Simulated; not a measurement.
# Pr2O2I2, PBE: a self-consistent calculation at fixed positions

Program: an electronic-structure code (development build), plane waves with its own PAW datasets. The cell is strained, with displaced atoms. It was generated, and needn't be a real material.

## Input

Lengths are in Å, energies in eV and positions fractional. Keys for the starting density, mixing and convergence are left out.

```yaml
crystal:
  lattice:
    - [4.042865, -0.001542, 0.011788]
    - [-0.001542, 4.033538, 0.009574]
    - [0.026431, 0.021468, 9.020648]
  atoms:
    - { symbol: Pr, position: [0.999294, 0.472642, 0.139136] }
    - { symbol: Pr, position: [0.500583, 0.998582, 0.866776] }
    - { symbol: O, position: [0.99596, 0.985115, 0.99595] }
    - { symbol: O, position: [0.487554, 0.4979, 0.994917] }
    - { symbol: I, position: [0.995042, 0.503672, 0.669958] }
    - { symbol: I, position: [0.498943, 0.001684, 0.335484] }
kpoints:
  mp_grid: { grid: [5, 5, 2], shift: [0.0, 0.0, 0.0] }
magnetization:
  spin_polarized: false
scf:
  occupations: { method: fermi_dirac }
  lower_state_search: "off"
hamiltonian:
  pseudopotentials: { kind: paw }
  xc: pbe
basis:
  ecutwfc: 420
```

## Result

- Free energy: -30039.4994 eV per cell, -5006.5832 eV per atom (its zero depends on the PAW datasets)
- Energy extrapolated to zero smearing: -30039.0265 eV per cell
- Valence electrons: 72
- k-points at the start of the run: 26
- Spin: not polarised

Electrons near each atom are the smooth valence density's integral over a sphere (radii in Å: Pr 1.40, O 0.95, I 1.40). The spheres may overlap, only waves up to 11 Å⁻¹ are summed, and the values aren't ionic charges.

| Atom | Electrons |
|---|---|
| Pr 1 | 10.44 |
| Pr 2 | 10.49 |
| O 3 | 5.68 |
| O 4 | 5.68 |
| I 5 | 15.15 |
| I 6 | 15.15 |

Long-wave Fourier components of the smooth valence density, as its integral over the cell times exp(-iG·r), in electrons:

| h k l | d, Å | Re | Im |
|---|---|---|---|
| 0 0 1 | 9.021 | 11.1 | 0.34 |
| 0 0 2 | 4.510 | -4.99 | 1.16 |
| 1 0 0 | 4.043 | 0.02 | 0.10 |
| 0 1 0 | 4.034 | 0.08 | -0.71 |
| 1 0 1 | 3.697 | -0.22 | 9.39 |
| 0 1 1 | 3.689 | -1.46 | -10.3 |
| 1 0 -1 | 3.681 | 0.54 | -10.1 |
| 0 1 -1 | 3.676 | 1.26 | 9.48 |
| 1 0 2 | 3.019 | -0.65 | -29.3 |
| 0 1 2 | 3.014 | 0.25 | 29.1 |
| 0 0 3 | 3.007 | 19.7 | 0.29 |
| 1 0 -2 | 3.002 | -1.34 | 28.3 |
| 0 1 -2 | 2.999 | 1.70 | -28.0 |
| 1 -1 0 | 2.857 | -20.9 | 0.24 |

This state isn't known to be the ground state.
